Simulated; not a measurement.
# Si2PtLa, a composed functional: a self-consistent calculation at fixed positions

Program: an electronic-structure code (development build), plane waves with its own PAW datasets. The cell is a crystal's, with a point defect. It was generated, and needn't be a real material.

## Input

Lengths are in Å, energies in eV and positions fractional. Keys for the starting density, mixing and convergence are left out.

```yaml
crystal:
  lattice:
    - [0.007316, 4.398747, 0.032652]
    - [4.2319, 0.007316, -0.073851]
    - [2.20426, 2.165604, -4.889863]
  atoms:
    - { symbol: Si, position: [0.332129, 0.396411, 0.220357] }
    - { symbol: Si, position: [0.618867, 0.616445, 0.734505] }
    - { symbol: Pt, position: [0.715302, 0.213202, 0.492532] }
    - { symbol: La, position: [0.952216, 0.986643, 0.032607] }
kpoints:
  mp_grid: { grid: [3, 3, 2], shift: [0, 0, 0] }
magnetization:
  spin_polarized: false
scf:
  occupations: { method: cold, width: 0.2251 }
hamiltonian:
  pseudopotentials: { kind: paw }
  xc: { preset: r2scan0, exx: 0.115 }
basis:
  ecutwfc: 500
```

## Result

The hybrid ran on the mesh above. Its free energy and density were then corrected to a 5×5×4 mesh, by adding the change that an r2SCAN run showed between the two meshes.

- Free energy: -20080.6873 eV per cell, -5020.1718 eV per atom (its zero depends on the PAW datasets)
- Valence electrons: 37
- k-points at the start of the run: 10
- Spin: not polarised

Electrons near each atom are the smooth valence density's integral over a sphere (radii in Å: Si 1.40, Pt 1.40, La 1.40). The spheres may overlap, only waves up to 11 Å⁻¹ are summed, and the values aren't ionic charges.

| Atom | Electrons |
|---|---|
| Si 1 | 3.35 |
| Si 2 | 3.49 |
| Pt 3 | 17.22 |
| La 4 | 8.17 |

Long-wave Fourier components of the smooth valence density, as the integral over the cell of the density times exp(-iG·r), in electrons:

| h k l | d, Å | Re | Im |
|---|---|---|---|
| 0 0 1 | 4.867 | -7.52 | -2.16 |
| 1 0 0 | 4.031 | 0.28 | 14.6 |
| 1 0 1 | 3.985 | 6.30 | -13.3 |
| 0 1 1 | 3.930 | -0.49 | 11.8 |
| 0 1 0 | 3.831 | 5.83 | -12.2 |
| 1 1 1 | 3.055 | -3.65 | -4.02 |
| 1 -1 0 | 3.043 | -5.06 | 1.46 |
| 1 0 -1 | 2.630 | 5.17 | -7.77 |
| 1 -1 -1 | 2.623 | 12.0 | 0.62 |
| 0 1 2 | 2.619 | 6.70 | -9.58 |
| 1 1 2 | 2.604 | 11.2 | 4.85 |
| 1 0 2 | 2.592 | 0.60 | 8.66 |
| 1 1 0 | 2.570 | 11.1 | 5.09 |
| 1 -1 1 | 2.540 | 12.2 | 0.43 |

This state isn't known to be the ground state.
